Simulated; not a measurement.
# Cr2O4, r2SCAN: a self-consistent calculation at fixed positions

Program: an electronic-structure code (development build), plane waves with its own PAW datasets. The cell is a known structure type with other elements put in, at an estimated volume. It was generated, and needn't be a real material.

## Input

Lengths are in Å, energies in eV and positions fractional. Keys for the starting density, mixing and convergence are left out.

```yaml
crystal:
  lattice:
    - [4.57303315, 0.0, 0.0]
    - [0.0, 4.57303315, 0.0]
    - [0.0, 0.0, 3.00609101]
  atoms:
    - { symbol: Cr, position: [0.0, 0.0, 0.0], spin: 3.0 }
    - { symbol: Cr, position: [0.5, 0.5, 0.5], spin: -3.0 }
    - { symbol: O, position: [0.304, 0.304, 0.0] }
    - { symbol: O, position: [0.696, 0.696, 0.0] }
    - { symbol: O, position: [0.804, 0.196, 0.5] }
    - { symbol: O, position: [0.196, 0.804, 0.5] }
kpoints:
  mp_grid: { grid: [4, 4, 6], shift: [0.5, 0.5, 0.0] }
magnetization:
  spin_polarized: true
scf:
  occupations: { method: fermi_dirac, width: 0.0105 }
hamiltonian:
  pseudopotentials: { kind: paw }
  xc: r2scan
basis:
  ecutwfc: 500
```

## Result

- Free energy: -9042.0050 eV per cell, -1507.0008 eV per atom (its zero depends on the PAW datasets)
- Energy extrapolated to zero smearing: -9042.0047 eV per cell
- Valence electrons: 52
- k-points at the start of the run: 24
- Spin: collinear
- Total spin moment of the cell: about -4.0 μB

Electrons near each atom are the smooth valence density's integral over a sphere (radii in Å: Cr 1.40, O 0.95). The spheres may overlap, only waves up to 11 Å⁻¹ are summed, and the values aren't ionic charges. The spin moments are the program's own, from other spheres that don't overlap.

| Atom | Electrons | Spin moment, μB |
|---|---|---|
| Cr 1 | 14.05 | -1.99 |
| Cr 2 | 14.05 | -1.99 |
| O 3 | 5.69 | 0.18 |
| O 4 | 5.69 | 0.18 |
| O 5 | 5.69 | 0.18 |
| O 6 | 5.69 | 0.18 |

Long-wave Fourier components of the smooth valence density, as its integral over the cell times exp(-iG·r), in electrons:

| h k l | d, Å | Re | Im |
|---|---|---|---|
| 1 1 0 | 3.234 | 21.2 | 0.00 |
| 1 -1 0 | 3.234 | 21.2 | 0.00 |
| 0 1 1 | 2.512 | 11.0 | 0.00 |
| 0 1 -1 | 2.512 | 11.0 | 0.00 |
| 1 0 1 | 2.512 | 11.0 | 0.00 |
| 1 0 -1 | 2.512 | 11.0 | 0.00 |
| 0 2 0 | 2.287 | 3.99 | 0.00 |
| 2 0 0 | 2.287 | 3.99 | 0.00 |
| 1 1 1 | 2.202 | -12.1 | 0.00 |
| 1 1 -1 | 2.202 | -12.1 | 0.00 |
| 1 -1 1 | 2.202 | 12.1 | 0.00 |
| 1 -1 -1 | 2.202 | 12.1 | 0.00 |
| 1 2 0 | 2.045 | 7.40 | 0.00 |
| 1 -2 0 | 2.045 | -7.40 | 0.00 |

This state isn't known to be the ground state.
